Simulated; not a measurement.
# Mo2Rb4O8, PBE: a self-consistent calculation at fixed positions

Program: an electronic-structure code (development build), plane waves with its own PAW datasets. The cell matches entry 2107023 of the Crystallography Open Database, at 1.008 times its volume per atom.

## Input

Lengths are in Å, energies in eV and positions fractional. Keys for the starting density, mixing and convergence are left out.

```yaml
crystal:
  lattice:
    - [0.0, 6.268996, 0.0]
    - [6.426898, -3.134498, 0.0]
    - [3.40203, 0.0, -7.087885]
  atoms:
    - { symbol: Mo, position: [0.174, 0.348, 0.773] }
    - { symbol: Mo, position: [0.826, 0.652, 0.227] }
    - { symbol: Rb, position: [0.515, 0.03, 0.763] }
    - { symbol: Rb, position: [0.485, 0.97, 0.237] }
    - { symbol: O, position: [0.336, 0.672, 0.623] }
    - { symbol: O, position: [0.664, 0.328, 0.377] }
    - { symbol: O, position: [0.084, 0.168, 0.649] }
    - { symbol: O, position: [0.916, 0.832, 0.351] }
    - { symbol: Rb, position: [0.848, 0.696, 0.731] }
    - { symbol: Rb, position: [0.152, 0.304, 0.269] }
    - { symbol: O, position: [0.38, 0.282, 0.926] }
    - { symbol: O, position: [0.098, 0.718, 0.074] }
    - { symbol: O, position: [0.62, 0.718, 0.074] }
    - { symbol: O, position: [0.902, 0.282, 0.926] }
kpoints:
  mp_grid: { grid: [3, 3, 3], shift: [0.0, 0.0, 0.0] }
magnetization:
  spin_polarized: false
scf:
  occupations: { method: fermi_dirac }
  lower_state_search: "off"
hamiltonian:
  pseudopotentials: { kind: paw }
  xc: pbe
basis:
  ecutwfc: 420
```

## Result

- Free energy: -27529.9620 eV per cell, -1966.4259 eV per atom (its zero depends on the PAW datasets)
- Energy extrapolated to zero smearing: -27529.9620 eV per cell
- Valence electrons: 112
- k-points at the start of the run: 10
- Spin: not polarised

Electrons near each atom are the smooth valence density's integral over a sphere (radii in Å: Mo 1.40, Rb 1.40, O 0.95). The spheres may overlap, only waves up to 11 Å⁻¹ are summed, and the values aren't ionic charges.

| Atom | Electrons |
|---|---|
| Mo 1 | 13.65 |
| Mo 2 | 13.65 |
| Rb 3 | 7.48 |
| Rb 4 | 7.48 |
| O 5 | 5.60 |
| O 6 | 5.60 |
| O 7 | 5.67 |
| O 8 | 5.67 |
| Rb 9 | 7.48 |
| Rb 10 | 7.48 |
| O 11 | 5.62 |
| O 12 | 5.62 |
| O 13 | 5.62 |
| O 14 | 5.62 |

Long-wave Fourier components of the smooth valence density, as its integral over the cell times exp(-iG·r), in electrons:

| h k l | d, Å | Re | Im |
|---|---|---|---|
| 0 0 1 | 7.088 | 8.56 | 0.00 |
| 0 1 1 | 5.911 | 15.1 | 0.00 |
| 0 1 0 | 5.794 | -8.30 | 0.00 |
| 1 0 0 | 5.514 | 9.40 | 0.00 |
| 1 -1 0 | 5.514 | 9.40 | 0.00 |
| 1 0 1 | 4.864 | 17.3 | 0.00 |
| 1 -1 -1 | 4.864 | 17.3 | 0.00 |
| 1 0 -1 | 3.974 | -18.5 | 0.00 |
| 1 -1 1 | 3.974 | -18.5 | 0.00 |
| 0 1 2 | 3.856 | 22.9 | 0.00 |
| 0 1 -1 | 3.759 | -19.8 | 0.00 |
| 0 0 2 | 3.544 | -27.2 | 0.00 |
| 1 1 1 | 3.519 | -9.49 | 0.00 |
| 1 -2 -1 | 3.519 | -9.49 | 0.00 |

This state isn't known to be the ground state.
